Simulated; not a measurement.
# Ni2P2Lu, a composed functional: a self-consistent calculation at fixed positions

Program: an electronic-structure code (development build), plane waves with its own PAW datasets. The cell is a known structure type with other elements put in, at an estimated volume. It was generated, and needn't be a real material.

## Input

Lengths are in Å, energies in eV and positions fractional. Keys for the starting density, mixing and convergence are left out.

```yaml
crystal:
  lattice:
    - [0.0, 3.818544, 0.0]
    - [3.818544, 0.0, 0.0]
    - [1.909272, 1.909272, -4.649574]
  atoms:
    - { symbol: Ni, position: [0.75, 0.25, 0.5] }
    - { symbol: Ni, position: [0.25, 0.75, 0.5] }
    - { symbol: P, position: [0.375, 0.375, 0.25] }
    - { symbol: P, position: [0.625, 0.625, 0.75] }
    - { symbol: Lu, position: [0.0, 0.0, 0.0] }
kpoints:
  mp_grid: { grid: [5, 5, 4], shift: [0.0, 0.0, 0.5] }
magnetization:
  spin_polarized: false
scf:
  occupations: { method: fermi_dirac }
  lower_state_search: "off"
hamiltonian:
  pseudopotentials: { kind: paw }
  xc:
    exchange: { pbe: { weight: 1.0, kappa: 0.658, mu: 0.2118 } }
    correlation: pbe
basis:
  ecutwfc: 420
```

## Result

- Free energy: -27897.5441 eV per cell, -5579.5088 eV per atom (its zero depends on the PAW datasets)
- Energy extrapolated to zero smearing: -27897.5220 eV per cell
- Valence electrons: 71
- k-points at the start of the run: 30
- Spin: not polarised

Electrons near each atom are the smooth valence density's integral over a sphere (radii in Å: Ni 1.38, P 1.39, Lu 1.40). The spheres may overlap, only waves up to 11 Å⁻¹ are summed, and the values aren't ionic charges.

| Atom | Electrons |
|---|---|
| Ni 1 | 18.37 |
| Ni 2 | 18.37 |
| P 3 | 5.17 |
| P 4 | 5.17 |
| Lu 5 | 23.03 |

Long-wave Fourier components of the smooth valence density, as its integral over the cell times exp(-iG·r), in electrons:

| h k l | d, Å | Re | Im |
|---|---|---|---|
| 0 0 1 | 4.650 | -10.9 | 0.00 |
| 0 1 0 | 3.532 | 15.4 | 0.00 |
| 0 1 1 | 3.532 | 15.4 | 0.00 |
| 1 0 0 | 3.532 | 15.4 | 0.00 |
| 1 0 1 | 3.532 | 15.4 | 0.00 |
| 1 1 1 | 2.700 | -7.09 | 0.00 |
| 1 -1 0 | 2.700 | -7.09 | 0.00 |
| 0 1 2 | 2.407 | 16.1 | 0.00 |
| 0 1 -1 | 2.407 | 16.1 | 0.00 |
| 1 0 2 | 2.407 | 16.1 | 0.00 |
| 1 0 -1 | 2.407 | 16.1 | 0.00 |
| 1 1 0 | 2.335 | 38.0 | 0.00 |
| 1 1 2 | 2.335 | 38.0 | 0.00 |
| 1 -1 1 | 2.335 | 38.0 | 0.00 |

This state isn't known to be the ground state.
